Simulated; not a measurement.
# TeSiKCl6, r2SCAN: a self-consistent calculation at fixed positions

Program: an electronic-structure code (development build), plane waves with its own PAW datasets. The cell is a crystal's, with a point defect. It was generated, and needn't be a real material.

## Input

Lengths are in Å, energies in eV and positions fractional. Keys for the starting density, mixing and convergence are left out.

```yaml
crystal:
  lattice:
    - [-0.124964, 7.035494, 0.071289]
    - [6.940731, -0.124964, -0.087205]
    - [3.469547, 3.404855, -4.895809]
  atoms:
    - { symbol: Te, position: [0.951657, 0.028477, 0.059776] }
    - { symbol: Si, position: [0.23447, 0.765087, 0.479695] }
    - { symbol: K, position: [0.744316, 0.24135, 0.422233] }
    - { symbol: Cl, position: [0.280652, 0.265447, 0.443586] }
    - { symbol: Cl, position: [0.733562, 0.735369, 0.521699] }
    - { symbol: Cl, position: [0.239109, 0.255836, 0.998798] }
    - { symbol: Cl, position: [0.324412, 0.780024, 0.954205] }
    - { symbol: Cl, position: [0.763192, 0.695641, 0.027591] }
    - { symbol: Cl, position: [0.722363, 0.270394, 0.977583] }
kpoints:
  mp_grid: { grid: [3, 3, 4], shift: [0.0, 0.0, 0.5] }
magnetization:
  spin_polarized: false
scf:
  occupations: { method: methfessel_paxton, width: 0.1928 }
  lower_state_search: "off"
hamiltonian:
  pseudopotentials: { kind: paw }
  xc: r2scan
basis:
  ecutwfc: 500
```

## Result

- Free energy: -15680.7909 eV per cell, -1742.3101 eV per atom (its zero depends on the PAW datasets)
- Energy extrapolated to zero smearing: -15680.7865 eV per cell
- Valence electrons: 71
- k-points at the start of the run: 18
- Spin: not polarised

Electrons near each atom are the smooth valence density's integral over a sphere (radii in Å: Te 1.40, Si 1.40, K 1.40, Cl 1.28). The spheres may overlap, only waves up to 11 Å⁻¹ are summed, and the values aren't ionic charges.

| Atom | Electrons |
|---|---|
| Te 1 | 14.04 |
| Si 2 | 2.33 |
| K 3 | 7.84 |
| Cl 4 | 6.13 |
| Cl 5 | 6.26 |
| Cl 6 | 6.29 |
| Cl 7 | 6.13 |
| Cl 8 | 6.18 |
| Cl 9 | 6.20 |

Long-wave Fourier components of the smooth valence density, as its integral over the cell times exp(-iG·r), in electrons:

| h k l | d, Å | Re | Im |
|---|---|---|---|
| 1 0 0 | 5.761 | 8.11 | 9.13 |
| 0 1 1 | 5.723 | 4.08 | -2.89 |
| 1 0 1 | 5.654 | 14.2 | -5.03 |
| 0 1 0 | 5.591 | 10.7 | -7.31 |
| 1 -1 0 | 5.027 | 12.9 | 3.25 |
| 0 0 1 | 4.886 | 14.2 | -7.83 |
| 1 1 1 | 4.853 | 14.5 | -8.12 |
| 1 -1 -1 | 3.561 | 5.56 | 7.50 |
| 2 0 1 | 3.515 | 9.11 | 7.43 |
| 0 2 1 | 3.468 | 5.69 | -3.85 |
| 1 1 2 | 3.449 | 4.07 | -0.99 |
| 1 -1 1 | 3.449 | 7.69 | -0.24 |
| 1 1 0 | 3.437 | 8.04 | -1.39 |
| 2 -1 0 | 3.051 | 11.5 | 1.48 |

This state isn't known to be the ground state.
